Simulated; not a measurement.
# Au4Pb2P4, r2SCAN: a self-consistent calculation at fixed positions

Program: an electronic-structure code (development build), plane waves with its own PAW datasets. The cell is a crystal's, with a point defect. It was generated, and needn't be a real material.

## Input

Lengths are in Å, energies in eV and positions fractional. Keys for the starting density, mixing and convergence are left out.

```yaml
crystal:
  lattice:
    - [3.281715, -0.009146, 0.000583]
    - [1.656925, -5.668162, 0.025523]
    - [-0.00202, 0.049784, -11.224045]
  atoms:
    - { symbol: Au, position: [0.249828, 0.539361, 0.748602] }
    - { symbol: Au, position: [0.785492, 0.453832, 0.255732] }
    - { symbol: Au, position: [0.988746, 0.01033, 0.002516] }
    - { symbol: Pb, position: [0.953158, 0.004629, 0.48885] }
    - { symbol: Pb, position: [0.452838, 0.048026, 0.747881] }
    - { symbol: Au, position: [0.572239, 0.940532, 0.262577] }
    - { symbol: P, position: [0.218447, 0.589577, 0.963554] }
    - { symbol: P, position: [0.779841, 0.409099, 0.454381] }
    - { symbol: P, position: [0.770506, 0.418904, 0.049648] }
    - { symbol: P, position: [0.242828, 0.607397, 0.532978] }
kpoints:
  mp_grid: { grid: [6, 3, 2], shift: [0.0, 0.0, 0.5] }
magnetization:
  spin_polarized: false
scf:
  occupations: { method: fermi_dirac }
  lower_state_search: "off"
hamiltonian:
  pseudopotentials: { kind: paw }
  xc: r2scan
basis:
  ecutwfc: 500
```

## Result

- Free energy: -79530.3148 eV per cell, -7953.0315 eV per atom (its zero depends on the PAW datasets)
- Energy extrapolated to zero smearing: -79530.2630 eV per cell
- Valence electrons: 124
- k-points at the start of the run: 18
- Spin: not polarised

Electrons near each atom are the smooth valence density's integral over a sphere (radii in Å: Au 1.40, Pb 1.40, P 1.39). The spheres may overlap, only waves up to 11 Å⁻¹ are summed, and the values aren't ionic charges.

| Atom | Electrons |
|---|---|
| Au 1 | 17.92 |
| Au 2 | 18.05 |
| Au 3 | 17.90 |
| Pb 4 | 12.38 |
| Pb 5 | 12.00 |
| Au 6 | 17.72 |
| P 7 | 5.03 |
| P 8 | 5.32 |
| P 9 | 5.15 |
| P 10 | 5.13 |

Long-wave Fourier components of the smooth valence density, as its integral over the cell times exp(-iG·r), in electrons:

| h k l | d, Å | Re | Im |
|---|---|---|---|
| 0 0 1 | 11.224 | 2.59 | -6.95 |
| 0 1 0 | 5.663 | 10.0 | 1.03 |
| 0 0 2 | 5.612 | -20.0 | 4.25 |
| 0 1 -1 | 5.074 | 5.37 | 3.91 |
| 0 1 1 | 5.038 | 2.83 | -6.18 |
| 0 1 -2 | 4.004 | 21.5 | -4.41 |
| 0 1 2 | 3.969 | 20.6 | -0.45 |
| 0 0 3 | 3.741 | 10.1 | 0.89 |
| 1 1 0 | 3.157 | 6.94 | 2.60 |
| 1 0 0 | 3.147 | 5.00 | 5.94 |
| 0 1 -3 | 3.134 | 9.06 | -2.24 |
| 0 1 3 | 3.109 | 2.93 | 2.31 |
| 1 1 -1 | 3.041 | 29.0 | -7.07 |
| 1 1 1 | 3.037 | -18.8 | 4.18 |

This state isn't known to be the ground state.
